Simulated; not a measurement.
# Sr2As2F2, PBE: a self-consistent calculation at fixed positions

Program: an electronic-structure code (development build), plane waves with its own PAW datasets. The cell is a known structure type with other elements put in, then strained and with its atoms displaced. It was generated, and needn't be a real material.

## Input

Lengths are in Å, energies in eV and positions fractional. Keys for the starting density, mixing and convergence are left out.

```yaml
crystal:
  lattice:
    - [3.995496, 0.111976, -0.026964]
    - [0.111976, 4.125717, 0.069907]
    - [-0.04613, 0.119595, 6.952463]
  atoms:
    - { symbol: Sr, position: [0.272713, 0.283988, 0.150304] }
    - { symbol: Sr, position: [0.690147, 0.73191, 0.830284] }
    - { symbol: As, position: [0.25694, 0.219505, 0.689701] }
    - { symbol: As, position: [0.673093, 0.751519, 0.276779] }
    - { symbol: F, position: [0.752389, 0.2593, 0.968085] }
    - { symbol: F, position: [0.257682, 0.777788, 0.007375] }
kpoints:
  mp_grid: { grid: [5, 5, 3], shift: [0.0, 0.5, 0.0] }
magnetization:
  spin_polarized: false
scf:
  occupations: { method: gaussian, width: 0.0475 }
  lower_state_search: "off"
hamiltonian:
  pseudopotentials: { kind: paw }
  xc: pbe
basis:
  ecutwfc: 420
```

## Result

- Free energy: -18418.3427 eV per cell, -3069.7238 eV per atom (its zero depends on the PAW datasets)
- Energy extrapolated to zero smearing: -18418.3396 eV per cell
- Valence electrons: 64
- k-points at the start of the run: 38
- Spin: not polarised

Electrons near each atom are the smooth valence density's integral over a sphere (radii in Å: Sr 1.40, As 1.40, F 0.96). The spheres may overlap, only waves up to 11 Å⁻¹ are summed, and the values aren't ionic charges.

| Atom | Electrons |
|---|---|
| Sr 1 | 8.35 |
| Sr 2 | 8.42 |
| As 3 | 13.85 |
| As 4 | 13.90 |
| F 5 | 6.79 |
| F 6 | 6.80 |

Long-wave Fourier components of the smooth valence density, as its integral over the cell times exp(-iG·r), in electrons:

| h k l | d, Å | Re | Im |
|---|---|---|---|
| 0 0 1 | 6.949 | 14.7 | 0.78 |
| 0 1 0 | 4.119 | 1.01 | 0.20 |
| 1 0 0 | 3.991 | -9.36 | -1.68 |
| 0 1 1 | 3.599 | 12.0 | 3.84 |
| 0 1 -1 | 3.491 | -14.2 | -0.47 |
| 1 0 -1 | 3.483 | -10.1 | -1.83 |
| 0 0 2 | 3.474 | -11.9 | -2.75 |
| 1 0 1 | 3.439 | 8.98 | 5.14 |
| 1 1 0 | 2.949 | -16.1 | -8.11 |
| 1 -1 0 | 2.790 | 15.3 | 2.77 |
| 1 1 1 | 2.728 | 10.7 | -0.03 |
| 0 1 2 | 2.702 | -14.3 | -3.77 |
| 1 1 -1 | 2.701 | 10.8 | -0.69 |
| 1 0 -2 | 2.640 | 23.4 | -0.26 |

This state isn't known to be the ground state.
